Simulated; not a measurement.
# PdCoO2, a composed functional: a self-consistent calculation at fixed positions

Program: an electronic-structure code (development build), plane waves with its own PAW datasets. The cell is disordered. It was generated, and needn't be a real material.

## Input

Lengths are in Å, energies in eV and positions fractional. Keys for the starting density, mixing and convergence are left out.

```yaml
crystal:
  lattice:
    - [3.260861, 0.225053, 0.254143]
    - [-0.114808, 3.43713, 0.162327]
    - [-0.005921, 0.048853, 3.779419]
  atoms:
    - { symbol: Pd, position: [0.133427, 0.807724, 0.822074] }
    - { symbol: Co, position: [0.623976, 0.303617, 0.097975] }
    - { symbol: O, position: [0.093405, 0.307805, 0.443917] }
    - { symbol: O, position: [0.638466, 0.782741, 0.41352] }
kpoints:
  mp_grid: { grid: [6, 5, 5], shift: [0.5, 0.0, 0.5] }
magnetization:
  spin_polarized: false
scf:
  occupations: { method: fermi_dirac }
  lower_state_search: "off"
hamiltonian:
  pseudopotentials: { kind: paw }
  xc: { exchange: r2scan, correlation: pbe }
basis:
  ecutwfc: 500
```

## Result

- Free energy: -13246.6517 eV per cell, -3311.6629 eV per atom (its zero depends on the PAW datasets)
- Energy extrapolated to zero smearing: -13246.5706 eV per cell
- Valence electrons: 47
- k-points at the start of the run: 75
- Spin: not polarised

Electrons near each atom are the smooth valence density's integral over a sphere (radii in Å: Pd 1.40, Co 1.39, O 0.95). The spheres may overlap, only waves up to 11 Å⁻¹ are summed, and the values aren't ionic charges.

| Atom | Electrons |
|---|---|
| Pd 1 | 17.27 |
| Co 2 | 16.64 |
| O 3 | 5.51 |
| O 4 | 5.52 |

Long-wave Fourier components of the smooth valence density, as its integral over the cell times exp(-iG·r), in electrons:

| h k l | d, Å | Re | Im |
|---|---|---|---|
| 0 0 1 | 3.762 | 8.29 | -0.15 |
| 0 1 0 | 3.435 | -0.58 | -0.42 |
| 1 0 0 | 3.267 | -0.15 | 0.92 |
| 0 1 1 | 2.612 | -15.1 | 0.99 |
| 1 0 1 | 2.563 | 7.57 | 13.7 |
| 0 1 -1 | 2.467 | 12.7 | -9.77 |
| 1 1 0 | 2.409 | 12.5 | 4.37 |
| 1 0 -1 | 2.380 | -15.9 | -7.57 |
| 1 -1 0 | 2.327 | -5.77 | -11.5 |
| 1 1 1 | 2.123 | 14.0 | 11.8 |
| 1 -1 1 | 1.992 | -3.87 | -16.4 |
| 1 -1 -1 | 1.967 | -9.88 | -12.6 |
| 1 1 -1 | 1.946 | 15.3 | 3.96 |
| 0 0 2 | 1.881 | 2.19 | 0.97 |

This state isn't known to be the ground state.
